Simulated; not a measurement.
# Pd2Pb, r2SCAN: a self-consistent calculation at fixed positions

Program: an electronic-structure code (development build), plane waves with its own PAW datasets. The cell is a known structure type with other elements put in, then strained and with its atoms displaced. It was generated, and needn't be a real material.

## Input

Lengths are in Å, energies in eV and positions fractional. Keys for the starting density, mixing and convergence are left out.

```yaml
crystal:
  lattice:
    - [-0.060504, 3.037502, 2.974435]
    - [3.142479, -0.071378, 2.985309]
    - [3.111734, 3.017631, -0.040632]
  atoms:
    - { symbol: Pd, position: [0.221715, 0.25494, 0.230853] }
    - { symbol: Pd, position: [0.725172, 0.851475, 0.699938] }
    - { symbol: Pb, position: [0.990627, 0.015166, 0.050764] }
kpoints:
  mp_grid: { grid: [5, 5, 5], shift: [0.0, 0.0, 0.0] }
magnetization:
  spin_polarized: false
scf:
  occupations: { method: fermi_dirac }
  lower_state_search: "off"
hamiltonian:
  pseudopotentials: { kind: paw }
  xc: r2scan
basis:
  ecutwfc: 500
```

## Result

- Free energy: -25890.8583 eV per cell, -8630.2861 eV per atom (its zero depends on the PAW datasets)
- Energy extrapolated to zero smearing: -25890.8442 eV per cell
- Valence electrons: 50
- k-points at the start of the run: 63
- Spin: not polarised

Electrons near each atom are the smooth valence density's integral over a sphere (radii in Å: Pd 1.40, Pb 1.40). The spheres may overlap, only waves up to 11 Å⁻¹ are summed, and the values aren't ionic charges.

| Atom | Electrons |
|---|---|
| Pd 1 | 17.58 |
| Pd 2 | 17.55 |
| Pb 3 | 12.61 |

Long-wave Fourier components of the smooth valence density, as the integral over the cell of the density times exp(-iG·r), in electrons:

| h k l | d, Å | Re | Im |
|---|---|---|---|
| 0 1 0 | 3.590 | 16.2 | -3.44 |
| 1 0 0 | 3.571 | 9.02 | 0.57 |
| 0 0 1 | 3.544 | 5.73 | -3.27 |
| 1 1 1 | 3.481 | 2.38 | -3.25 |
| 0 1 1 | 3.156 | -16.4 | -0.45 |
| 1 0 1 | 3.062 | -14.5 | -10.9 |
| 1 1 0 | 3.000 | -14.4 | 3.43 |
| 1 -1 0 | 2.231 | 19.6 | 8.73 |
| 1 0 -1 | 2.185 | 21.3 | 0.95 |
| 1 1 2 | 2.166 | 19.7 | 1.38 |
| 1 2 1 | 2.163 | 18.2 | -6.14 |
| 0 1 -1 | 2.162 | 17.8 | -6.95 |
| 2 1 1 | 2.125 | 20.0 | 2.05 |
| 1 -1 -1 | 1.907 | 6.00 | 2.54 |

This state isn't known to be the ground state.
